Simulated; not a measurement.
# Pb2Ge2N4Cl2, r2SCAN: a self-consistent calculation at fixed positions

Program: an electronic-structure code (development build), plane waves with its own PAW datasets. The cell is a known structure type with other elements put in, then strained and with its atoms displaced. It was generated, and needn't be a real material.

## Input

Lengths are in Å, energies in eV and positions fractional. Keys for the starting density, mixing and convergence are left out.

```yaml
crystal:
  lattice:
    - [5.398442, -0.047866, 0.004318]
    - [2.751524, -5.923229, 0.001169]
    - [-0.004199, -0.000881, -5.240377]
  atoms:
    - { symbol: Pb, position: [0.382154, 0.234346, 0.752684] }
    - { symbol: Pb, position: [0.596057, 0.759094, 0.256137] }
    - { symbol: Ge, position: [0.084546, 0.835897, 0.738652] }
    - { symbol: Ge, position: [0.935131, 0.167419, 0.24258] }
    - { symbol: "N", position: [0.217299, 0.003991, 0.004285] }
    - { symbol: "N", position: [0.783926, 0.00412, 0.510781] }
    - { symbol: "N", position: [0.776885, 0.00359, 0.996732] }
    - { symbol: "N", position: [0.223523, 0.008441, 0.50171] }
    - { symbol: Cl, position: [0.743549, 0.509252, 0.777767] }
    - { symbol: Cl, position: [0.265652, 0.480399, 0.25141] }
kpoints:
  mp_grid: { grid: [4, 3, 4], shift: [0.0, 0.5, 0.5] }
magnetization:
  spin_polarized: false
scf:
  occupations: { method: fermi_dirac, width: 0.0918 }
  lower_state_search: "off"
hamiltonian:
  pseudopotentials: { kind: paw }
  xc: r2scan
basis:
  ecutwfc: 500
```

## Result

- Free energy: -36148.7503 eV per cell, -3614.8750 eV per atom (its zero depends on the PAW datasets)
- Energy extrapolated to zero smearing: -36148.6648 eV per cell
- Valence electrons: 90
- k-points at the start of the run: 24
- Spin: not polarised

Electrons near each atom are the smooth valence density's integral over a sphere (radii in Å: Pb 1.40, Ge 1.40, N 1.02, Cl 1.28). The spheres may overlap, only waves up to 11 Å⁻¹ are summed, and the values aren't ionic charges.

| Atom | Electrons |
|---|---|
| Pb 1 | 11.91 |
| Pb 2 | 11.87 |
| Ge 3 | 13.30 |
| Ge 4 | 13.32 |
| N 5 | 4.77 |
| N 6 | 4.69 |
| N 7 | 4.64 |
| N 8 | 4.76 |
| Cl 9 | 6.21 |
| Cl 10 | 6.21 |

Long-wave Fourier components of the smooth valence density, as its integral over the cell times exp(-iG·r), in electrons:

| h k l | d, Å | Re | Im |
|---|---|---|---|
| 0 1 0 | 5.899 | 20.6 | -1.05 |
| 0 0 1 | 5.240 | 0.40 | 0.23 |
| 1 1 0 | 4.942 | 8.17 | -2.83 |
| 1 0 0 | 4.876 | 6.85 | -2.42 |
| 0 1 1 | 3.918 | -1.88 | -0.54 |
| 0 1 -1 | 3.917 | 0.04 | -2.33 |
| 1 1 -1 | 3.598 | 15.6 | -0.78 |
| 1 1 1 | 3.593 | -15.8 | -1.22 |
| 1 0 -1 | 3.572 | -11.3 | 0.67 |
| 1 0 1 | 3.567 | 11.2 | 1.58 |
| 1 2 0 | 3.206 | 13.1 | 1.03 |
| 1 -1 0 | 3.152 | 13.8 | 0.26 |
| 0 2 0 | 2.949 | -3.79 | -0.82 |
| 1 2 -1 | 2.735 | 34.2 | -0.42 |

This state isn't known to be the ground state.
